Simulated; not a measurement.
# BNi3Dy, r2SCAN: a self-consistent calculation at fixed positions

Program: an electronic-structure code (development build), plane waves with its own PAW datasets. The cell is a known structure type with other elements put in, at an estimated volume. It was generated, and needn't be a real material.

## Input

Lengths are in Å, energies in eV and positions fractional. Keys for the starting density, mixing and convergence are left out.

```yaml
crystal:
  lattice:
    - [3.99587, 0.0, 0.0]
    - [0.0, 3.99587, 0.0]
    - [0.0, 0.0, 3.99587]
  atoms:
    - { symbol: B, position: [0.5, 0.5, 0.5] }
    - { symbol: Ni, position: [0.0, 0.5, 0.5] }
    - { symbol: Ni, position: [0.5, 0.0, 0.5] }
    - { symbol: Ni, position: [0.5, 0.5, 0.0] }
    - { symbol: Dy, position: [0.0, 0.0, 0.0] }
kpoints:
  mp_grid: { grid: [5, 5, 5], shift: [0.5, 0.5, 0.5] }
magnetization:
  spin_polarized: false
scf:
  occupations: { method: fermi_dirac, width: 0.0174 }
  lower_state_search: standard
hamiltonian:
  pseudopotentials: { kind: paw }
  xc: r2scan
basis:
  ecutwfc: 500
```

## Result

- Free energy: -28307.1728 eV per cell, -5661.4346 eV per atom (its zero depends on the PAW datasets)
- Energy extrapolated to zero smearing: -28307.1618 eV per cell
- Valence electrons: 77
- k-points at the start of the run: 63 (the crystal's symmetry wasn't imposed)
- Spin: not polarised

Electrons near each atom are the smooth valence density's integral over a sphere (radii in Å: B 1.15, Ni 1.38, Dy 1.40). The spheres may overlap, only waves up to 11 Å⁻¹ are summed, and the values aren't ionic charges.

| Atom | Electrons |
|---|---|
| B 1 | 3.19 |
| Ni 2 | 17.89 |
| Ni 3 | 17.90 |
| Ni 4 | 17.89 |
| Dy 5 | 17.94 |

Long-wave Fourier components of the smooth valence density, as its integral over the cell times exp(-iG·r), in electrons:

| h k l | d, Å | Re | Im |
|---|---|---|---|
| 0 0 1 | 3.996 | -2.23 | 0.00 |
| 0 1 0 | 3.996 | -2.23 | 0.00 |
| 1 0 0 | 3.996 | -2.23 | 0.00 |
| 0 1 1 | 2.825 | 0.05 | 0.00 |
| 0 1 -1 | 2.825 | 0.05 | 0.00 |
| 1 0 1 | 2.825 | 0.05 | 0.00 |
| 1 0 -1 | 2.825 | 0.05 | 0.00 |
| 1 1 0 | 2.825 | 0.05 | 0.00 |
| 1 -1 0 | 2.825 | 0.05 | 0.00 |
| 1 1 1 | 2.307 | 44.3 | 0.00 |
| 1 1 -1 | 2.307 | 44.3 | 0.00 |
| 1 -1 1 | 2.307 | 44.3 | 0.00 |
| 1 -1 -1 | 2.307 | 44.3 | 0.00 |
| 0 0 2 | 1.998 | 40.4 | 0.00 |

This state isn't known to be the ground state.
